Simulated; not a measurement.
# B2Pd4, PBEsol: a self-consistent calculation at fixed positions

Program: an electronic-structure code (development build), plane waves with its own PAW datasets. The cell is a known structure type with other elements put in, at an estimated volume. It was generated, and needn't be a real material.

## Input

Lengths are in Å, energies in eV and positions fractional. Keys for the starting density, mixing and convergence are left out.

```yaml
crystal:
  lattice:
    - [0.0, 5.31801364, 0.0]
    - [4.86454019, 0.0, 0.0]
    - [2.43227009, 2.65900731, -4.3080032]
  atoms:
    - { symbol: B, position: [0.25, 0.0, 0.0] }
    - { symbol: B, position: [0.75, 0.0, 0.0] }
    - { symbol: Pd, position: [0.11, 0.319, 0.78], spin: 1, spin_axis: [0.43306, 0.47343, -0.76703] }
    - { symbol: Pd, position: [0.61, 0.901, 0.78], spin: -1, spin_axis: [0.43306, 0.47343, -0.76703] }
    - { symbol: Pd, position: [0.39, 0.099, 0.22], spin: 1, spin_axis: [0.43306, 0.47343, -0.76703] }
    - { symbol: Pd, position: [0.89, 0.681, 0.22], spin: -1, spin_axis: [0.43306, 0.47343, -0.76703] }
kpoints:
  mp_grid: { grid: [4, 4, 4], shift: [0.0, 0.0, 0.0] }
magnetization:
  noncollinear: true
  spin_orbit: false
scf:
  occupations: { method: methfessel_paxton, width: 0.0159 }
hamiltonian:
  pseudopotentials: { kind: paw }
  xc: pbesol
basis:
  ecutwfc: 420
```

## Result

- Free energy: -27928.4121 eV per cell, -4654.7353 eV per atom (its zero depends on the PAW datasets)
- Energy extrapolated to zero smearing: -27928.4121 eV per cell
- Valence electrons: 78
- k-points at the start of the run: 64 (the crystal's symmetry wasn't imposed)
- Spin: spinor wavefunctions, with every site's spin moment under 0.01 μB

Electrons near each atom are the smooth valence density's integral over a sphere (radii in Å: B 1.15, Pd 1.40). The spheres may overlap, only waves up to 11 Å⁻¹ are summed, and the values aren't ionic charges.

| Atom | Electrons |
|---|---|
| B 1 | 3.64 |
| B 2 | 3.64 |
| Pd 3 | 17.44 |
| Pd 4 | 17.44 |
| Pd 5 | 17.44 |
| Pd 6 | 17.44 |

Long-wave Fourier components of the smooth valence density, as its integral over the cell times exp(-iG·r), in electrons:

| h k l | d, Å | Re | Im |
|---|---|---|---|
| 0 0 1 | 4.308 | 15.0 | 0.00 |
| 0 1 0 | 4.236 | 15.3 | 0.00 |
| 0 1 1 | 4.236 | 15.3 | 0.00 |
| 1 -1 1 | 2.758 | -40.9 | 0.00 |
| 1 1 2 | 2.758 | 40.9 | 0.00 |
| 1 1 0 | 2.758 | -40.9 | 0.00 |
| 1 -1 -1 | 2.758 | 40.9 | 0.00 |
| 2 0 1 | 2.659 | 39.7 | 0.00 |
| 0 1 -1 | 2.473 | -3.08 | 0.00 |
| 0 1 2 | 2.473 | -3.08 | 0.00 |
| 0 2 1 | 2.432 | -31.2 | 0.00 |
| 2 0 2 | 2.263 | 5.23 | 0.00 |
| 2 0 0 | 2.263 | 5.23 | 0.00 |
| 2 -1 1 | 2.252 | 5.54 | 0.00 |

This state isn't known to be the ground state.
